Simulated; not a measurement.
# Ba2CaOsO6, a composed functional: a self-consistent calculation at fixed positions

Program: an electronic-structure code (development build), plane waves with its own PAW datasets. The cell is strained, with displaced atoms. It was generated, and needn't be a real material.

## Input

Lengths are in Å, energies in eV and positions fractional. Keys for the starting density, mixing and convergence are left out.

```yaml
crystal:
  lattice:
    - [0.018553, 4.395248, 4.276212]
    - [4.233282, 0.073638, 4.221128]
    - [4.242752, 4.349635, 0.064167]
  atoms:
    - { symbol: Ba, position: [0.232854, 0.258637, 0.256449] }
    - { symbol: Ba, position: [0.742481, 0.746137, 0.754184] }
    - { symbol: Ca, position: [0.499583, 0.496749, 0.519036] }
    - { symbol: Os, position: [0.980291, 0.003451, 0.028707] }
    - { symbol: O, position: [0.748219, 0.218772, 0.259582] }
    - { symbol: O, position: [0.236865, 0.759646, 0.251872] }
    - { symbol: O, position: [0.232486, 0.762693, 0.779875] }
    - { symbol: O, position: [0.772578, 0.240083, 0.741456] }
    - { symbol: O, position: [0.242379, 0.233189, 0.771685] }
    - { symbol: O, position: [0.764122, 0.788491, 0.22288] }
kpoints:
  mp_grid: { grid: [4, 4, 4], shift: [0.0, 0.5, 0.0] }
magnetization:
  spin_polarized: false
scf:
  occupations: { method: gaussian, width: 0.0191 }
  lower_state_search: "off"
hamiltonian:
  pseudopotentials: { kind: paw }
  xc: { exchange: r2scan, correlation: pbesol }
basis:
  ecutwfc: 500
```

## Result

- Free energy: -28612.6492 eV per cell, -2861.2649 eV per atom (its zero depends on the PAW datasets)
- Energy extrapolated to zero smearing: -28612.6484 eV per cell
- Valence electrons: 82
- k-points at the start of the run: 32
- Spin: not polarised

Electrons near each atom are the smooth valence density's integral over a sphere (radii in Å: Ba 1.40, Ca 1.40, Os 1.40, O 0.95). The spheres may overlap, only waves up to 11 Å⁻¹ are summed, and the values aren't ionic charges.

| Atom | Electrons |
|---|---|
| Ba 1 | 7.32 |
| Ba 2 | 7.32 |
| Ca 3 | 8.84 |
| Os 4 | 15.24 |
| O 5 | 5.74 |
| O 6 | 5.64 |
| O 7 | 5.67 |
| O 8 | 5.65 |
| O 9 | 5.66 |
| O 10 | 5.77 |

Long-wave Fourier components of the smooth valence density, as its integral over the cell times exp(-iG·r), in electrons:

| h k l | d, Å | Re | Im |
|---|---|---|---|
| 1 1 1 | 4.978 | 7.75 | -0.29 |
| 1 0 0 | 4.949 | 7.51 | 1.37 |
| 0 0 1 | 4.880 | 6.41 | -1.17 |
| 0 1 0 | 4.865 | 8.22 | -0.49 |
| 1 0 1 | 4.334 | 18.0 | -2.63 |
| 0 1 1 | 4.229 | 18.2 | -2.09 |
| 1 1 0 | 4.215 | 18.5 | 2.50 |
| 2 1 1 | 3.065 | 12.7 | 2.32 |
| 1 1 2 | 3.037 | 12.2 | -3.01 |
| 1 -1 0 | 3.017 | 12.3 | 2.50 |
| 1 2 1 | 2.988 | 12.8 | -0.52 |
| 1 0 -1 | 2.982 | 12.0 | 2.28 |
| 0 1 -1 | 2.981 | 12.2 | 4.85 |
| 2 1 2 | 2.627 | 3.27 | -0.05 |

This state isn't known to be the ground state.
